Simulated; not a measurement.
# LaI3B2, PBE: a self-consistent calculation at fixed positions

Program: an electronic-structure code (development build), plane waves with its own PAW datasets. The cell is a known structure type with other elements put in, then strained and with its atoms displaced. It was generated, and needn't be a real material.

## Input

Lengths are in Å, energies in eV and positions fractional. Keys for the starting density, mixing and convergence are left out.

```yaml
crystal:
  lattice:
    - [7.103498, 0.05452, -0.195878]
    - [-3.504533, 6.122909, 0.166944]
    - [-0.110113, 0.044792, 4.064252]
  atoms:
    - { symbol: La, position: [0.008256, 0.004975, 0.985385] }
    - { symbol: I, position: [0.494575, 0.998783, 0.526276] }
    - { symbol: I, position: [0.508132, 0.498902, 0.494704] }
    - { symbol: I, position: [0.984175, 0.490513, 0.483861] }
    - { symbol: B, position: [0.35078, 0.663332, 0.017647] }
    - { symbol: B, position: [0.675414, 0.328043, 0.005745] }
kpoints:
  mp_grid: { grid: [3, 3, 5], shift: [0.0, 0.5, 0.0] }
magnetization:
  spin_polarized: false
scf:
  occupations: { method: fermi_dirac }
  lower_state_search: "off"
hamiltonian:
  pseudopotentials: { kind: paw }
  xc: pbe
basis:
  ecutwfc: 420
```

## Result

- Free energy: -29094.1926 eV per cell, -4849.0321 eV per atom (its zero depends on the PAW datasets)
- Energy extrapolated to zero smearing: -29094.0914 eV per cell
- Valence electrons: 68
- k-points at the start of the run: 23
- Spin: not polarised

Electrons near each atom are the smooth valence density's integral over a sphere (radii in Å: La 1.40, I 1.40, B 1.15). The spheres may overlap, only waves up to 11 Å⁻¹ are summed, and the values aren't ionic charges.

| Atom | Electrons |
|---|---|
| La 1 | 8.08 |
| I 2 | 15.02 |
| I 3 | 15.03 |
| I 4 | 15.03 |
| B 5 | 2.07 |
| B 6 | 2.10 |

Long-wave Fourier components of the smooth valence density, as its integral over the cell times exp(-iG·r), in electrons:

| h k l | d, Å | Re | Im |
|---|---|---|---|
| 1 0 0 | 6.189 | -9.23 | 1.48 |
| 0 1 0 | 6.148 | -9.02 | -1.18 |
| 1 -1 0 | 6.103 | -8.98 | -1.73 |
| 0 0 1 | 4.059 | -27.9 | 0.65 |
| 1 1 0 | 3.575 | -2.99 | -3.41 |
| 2 -1 0 | 3.547 | -3.04 | -0.58 |
| 1 -2 0 | 3.525 | -3.14 | -0.08 |
| 1 -1 -1 | 3.475 | 14.2 | 2.00 |
| 1 0 -1 | 3.452 | 14.1 | 0.65 |
| 0 1 1 | 3.424 | 14.4 | 4.33 |
| 0 1 -1 | 3.352 | 14.1 | -3.37 |
| 1 0 1 | 3.339 | 14.0 | -3.39 |
| 1 -1 1 | 3.292 | 13.8 | 0.83 |
| 2 0 0 | 3.095 | 34.0 | 1.39 |

This state isn't known to be the ground state.
